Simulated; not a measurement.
# Ge2LaRh2, a composed functional: a self-consistent calculation at fixed positions

Program: an electronic-structure code (development build), plane waves with its own PAW datasets. The cell is a known structure type with other elements put in, then strained and with its atoms displaced. It was generated, and needn't be a real material.

## Input

Lengths are in Å, energies in eV and positions fractional. Keys for the starting density, mixing and convergence are left out.

```yaml
crystal:
  lattice:
    - [-0.012996, 4.235767, -0.024383]
    - [4.199964, -0.012996, -0.021557]
    - [2.120619, 2.142077, -5.373804]
  atoms:
    - { symbol: Ge, position: [0.373021, 0.365313, 0.232482] }
    - { symbol: Ge, position: [0.653482, 0.564604, 0.733786] }
    - { symbol: La, position: [0.99514, 0.000206, 0.004642] }
    - { symbol: Rh, position: [0.707663, 0.281457, 0.481496] }
    - { symbol: Rh, position: [0.229937, 0.724749, 0.528513] }
kpoints:
  mp_grid: { grid: [3, 3, 2], shift: [0, 0, 0] }
magnetization:
  spin_polarized: false
scf:
  occupations: { method: fermi_dirac }
hamiltonian:
  pseudopotentials: { kind: paw }
  xc: { preset: r2scan0, exx: 0.152 }
basis:
  ecutwfc: 500
```

## Result

The hybrid ran on the mesh above. Its free energy and density were then corrected to a 5×5×4 mesh, by adding the change that an r2SCAN run showed between the two meshes.

- Free energy: -27701.9981 eV per cell, -5540.3996 eV per atom (its zero depends on the PAW datasets)
- Valence electrons: 73
- k-points at the start of the run: 10
- Spin: not polarised

Electrons near each atom are the smooth valence density's integral over a sphere (radii in Å: Ge 1.40, La 1.40, Rh 1.40). The spheres may overlap, only waves up to 11 Å⁻¹ are summed, and the values aren't ionic charges.

| Atom | Electrons |
|---|---|
| Ge 1 | 13.19 |
| Ge 2 | 13.53 |
| La 3 | 8.16 |
| Rh 4 | 16.49 |
| Rh 5 | 16.45 |

Long-wave Fourier components of the smooth valence density, as its integral over the cell times exp(-iG·r), in electrons:

| h k l | d, Å | Re | Im |
|---|---|---|---|
| 0 0 1 | 5.350 | -21.2 | 0.70 |
| 1 0 1 | 3.954 | -5.75 | 0.54 |
| 0 1 1 | 3.923 | -5.76 | -4.39 |
| 1 0 0 | 3.923 | -9.96 | 0.96 |
| 0 1 0 | 3.896 | -16.3 | -3.84 |
| 1 -1 0 | 2.992 | 1.40 | -9.97 |
| 1 1 1 | 2.973 | 1.35 | 1.55 |
| 1 0 2 | 2.744 | 7.75 | 0.46 |
| 0 1 2 | 2.732 | 19.0 | 5.75 |
| 1 0 -1 | 2.713 | 15.5 | -2.81 |
| 0 1 -1 | 2.705 | 20.0 | 1.36 |
| 0 0 2 | 2.675 | 3.68 | -5.20 |
| 1 1 2 | 2.616 | 20.5 | 1.68 |
| 1 -1 1 | 2.612 | 24.5 | 2.32 |

This state isn't known to be the ground state.
